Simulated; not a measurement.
# OsCl, a composed functional: a self-consistent calculation at fixed positions

Program: an electronic-structure code (development build), plane waves with its own PAW datasets. The cell is a known structure type with other elements put in, at an estimated volume. It was generated, and needn't be a real material.

## Input

Lengths are in Å, energies in eV and positions fractional. Keys for the starting density, mixing and convergence are left out.

```yaml
crystal:
  lattice:
    - [0.0, 2.61133246, 2.61133246]
    - [2.61133246, 0.0, 2.61133246]
    - [2.61133246, 2.61133246, 0.0]
  atoms:
    - { symbol: Os, position: [0.5, 0.5, 0.5], spin: 2.0 }
    - { symbol: Cl, position: [0.0, 0.0, 0.0], spin: 0.0 }
kpoints:
  mp_grid: { grid: [6, 6, 6], shift: [0, 0, 0] }
magnetization:
  spin_polarized: true
scf:
  occupations: { method: fermi_dirac, width: 0.1159 }
hamiltonian:
  pseudopotentials: { kind: paw }
  xc: { exchange: pbe, correlation: pbe, exx: { coeff: 0.207 } }
basis:
  ecutwfc: 420
```

## Result

- Free energy: -12459.1193 eV per cell, -6229.5597 eV per atom (its zero depends on the PAW datasets)
- Energy extrapolated to zero smearing: -12459.1120 eV per cell
- Valence electrons: 23
- k-points at the start of the run: 16
- Spin: collinear
- Total spin moment of the cell: about 2.8 μB

Electrons near each atom are the smooth valence density's integral over a sphere (radii in Å: Os 1.40, Cl 1.28). The spheres may overlap, only waves up to 11 Å⁻¹ are summed, and the values aren't ionic charges. The spin moments are the program's own, from other spheres that don't overlap.

| Atom | Electrons | Spin moment, μB |
|---|---|---|
| Os 1 | 14.53 | 2.09 |
| Cl 2 | 6.38 | 0.17 |

Long-wave Fourier components of the smooth valence density, as its integral over the cell times exp(-iG·r), in electrons:

| h k l | d, Å | Re | Im |
|---|---|---|---|
| 0 0 1 | 3.015 | -5.71 | 0.00 |
| 0 1 0 | 3.015 | -5.71 | 0.00 |
| 1 0 0 | 3.015 | -5.76 | 0.00 |
| 1 1 1 | 3.015 | -5.71 | 0.00 |
| 0 1 1 | 2.611 | 10.5 | 0.00 |
| 1 0 1 | 2.611 | 10.5 | 0.00 |
| 1 1 0 | 2.611 | 10.5 | 0.00 |
| 0 1 -1 | 1.847 | 5.39 | 0.00 |
| 1 0 -1 | 1.847 | 5.59 | 0.00 |
| 1 1 2 | 1.847 | 5.39 | 0.00 |
| 1 2 1 | 1.847 | 5.39 | 0.00 |
| 1 -1 0 | 1.847 | 5.59 | 0.00 |
| 2 1 1 | 1.847 | 5.59 | 0.00 |
| 1 1 -1 | 1.575 | -2.68 | 0.00 |

This state isn't known to be the ground state.
